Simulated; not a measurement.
# BiP, PBE: a self-consistent calculation at fixed positions

Program: an electronic-structure code (development build), plane waves with its own PAW datasets. The cell is a known structure type with other elements put in, then strained and with its atoms displaced. It was generated, and needn't be a real material.

## Input

Lengths are in Å, energies in eV and positions fractional. Keys for the starting density, mixing and convergence are left out.

```yaml
crystal:
  lattice:
    - [0.012965, 3.015189, 2.886777]
    - [2.871497, 0.118306, 2.781435]
    - [2.973391, 3.011741, 0.016413]
  atoms:
    - { symbol: Bi, position: [0.956648, 0.873948, 0.02585] }
    - { symbol: P, position: [0.616664, 0.467144, 0.451952] }
kpoints:
  mp_grid: { grid: [5, 6, 5], shift: [0.5, 0.0, 0.0] }
magnetization:
  spin_polarized: false
scf:
  occupations: { method: fermi_dirac, width: 0.0776 }
  lower_state_search: "off"
hamiltonian:
  pseudopotentials: { kind: paw }
  xc: pbe
basis:
  ecutwfc: 420
```

## Result

- Free energy: -13150.1481 eV per cell, -6575.0741 eV per atom (its zero depends on the PAW datasets)
- Energy extrapolated to zero smearing: -13150.1478 eV per cell
- Valence electrons: 20
- k-points at the start of the run: 76
- Spin: not polarised

Electrons near each atom are the smooth valence density's integral over a sphere (radii in Å: Bi 1.40, P 1.39). The spheres may overlap, only waves up to 11 Å⁻¹ are summed, and the values aren't ionic charges.

| Atom | Electrons |
|---|---|
| Bi 1 | 13.11 |
| P 2 | 4.89 |

Long-wave Fourier components of the smooth valence density, as its integral over the cell times exp(-iG·r), in electrons:

| h k l | d, Å | Re | Im |
|---|---|---|---|
| 1 1 1 | 3.398 | 3.32 | 7.45 |
| 1 0 0 | 3.384 | 6.85 | 3.86 |
| 0 0 1 | 3.374 | 6.54 | -2.10 |
| 0 1 0 | 3.220 | 3.91 | 5.59 |
| 1 0 1 | 2.950 | 9.33 | 0.11 |
| 0 1 1 | 2.913 | 7.68 | 5.34 |
| 1 1 0 | 2.823 | 4.94 | 5.48 |
| 1 1 2 | 2.116 | 4.12 | 3.35 |
| 2 1 1 | 2.085 | 2.02 | 3.97 |
| 1 0 -1 | 2.061 | 4.33 | 1.57 |
| 1 -1 0 | 2.033 | 4.18 | -2.57 |
| 0 1 -1 | 1.997 | 2.80 | 3.45 |
| 1 2 1 | 1.995 | -0.24 | 4.26 |
| 2 1 2 | 1.806 | 1.86 | 3.13 |

This state isn't known to be the ground state.
